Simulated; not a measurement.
# Pr2Co2SiC, PBE: a self-consistent calculation at fixed positions

Program: an electronic-structure code (development build), plane waves with its own PAW datasets. The cell is strained, with displaced atoms. It was generated, and needn't be a real material.

## Input

Lengths are in Å, energies in eV and positions fractional. Keys for the starting density, mixing and convergence are left out.

```yaml
crystal:
  lattice:
    - [-2.042737, 3.16365, 4.583345]
    - [4.052001, 0.000683, -0.015369]
    - [2.043778, 3.16418, -4.583242]
  atoms:
    - { symbol: Pr, position: [0.322773, 0.806361, 0.70008] }
    - { symbol: Pr, position: [0.702877, 0.175997, 0.323532] }
    - { symbol: Co, position: [0.801236, 0.537235, 0.789597] }
    - { symbol: Co, position: [0.194525, 0.501783, 0.19458] }
    - { symbol: Si, position: [0.000582, 0.983819, 0.997672] }
    - { symbol: C, position: [0.493567, 0.462055, 0.504587] }
kpoints:
  mp_grid: { grid: [4, 5, 4], shift: [0.0, 0.0, 0.0] }
magnetization:
  spin_polarized: false
scf:
  occupations: { method: fermi_dirac }
  lower_state_search: "off"
hamiltonian:
  pseudopotentials: { kind: paw }
  xc: pbe
basis:
  ecutwfc: 420
```

## Result

- Free energy: -25009.3006 eV per cell, -4168.2168 eV per atom (its zero depends on the PAW datasets)
- Energy extrapolated to zero smearing: -25008.8190 eV per cell
- Valence electrons: 68
- k-points at the start of the run: 42
- Spin: not polarised

Electrons near each atom are the smooth valence density's integral over a sphere (radii in Å: Pr 1.40, Co 1.39, Si 1.40, C 1.06). The spheres may overlap, only waves up to 11 Å⁻¹ are summed, and the values aren't ionic charges.

| Atom | Electrons |
|---|---|
| Pr 1 | 10.39 |
| Pr 2 | 10.37 |
| Co 3 | 17.02 |
| Co 4 | 16.95 |
| Si 5 | 3.44 |
| C 6 | 3.73 |

Long-wave Fourier components of the smooth valence density, as its integral over the cell times exp(-iG·r), in electrons:

| h k l | d, Å | Re | Im |
|---|---|---|---|
| 1 0 0 | 5.205 | 2.38 | 0.55 |
| 0 0 1 | 5.205 | 1.08 | 1.13 |
| 1 0 -1 | 4.575 | 22.8 | -0.82 |
| 1 -1 -1 | 3.715 | -23.6 | -2.44 |
| 0 1 0 | 3.695 | -22.6 | 3.23 |
| 0 1 1 | 3.413 | -19.8 | 1.80 |
| 1 -1 0 | 3.412 | -14.8 | 0.26 |
| 1 0 1 | 3.164 | -5.16 | -3.15 |
| 2 0 -1 | 2.748 | 16.2 | -1.23 |
| 1 0 -2 | 2.748 | 13.7 | -0.16 |
| 1 -1 -2 | 2.744 | 1.33 | -0.66 |
| 2 -1 -1 | 2.744 | 3.93 | -2.03 |
| 1 1 0 | 2.727 | -0.68 | 1.65 |
| 0 1 -1 | 2.727 | 5.10 | 2.28 |

This state isn't known to be the ground state.
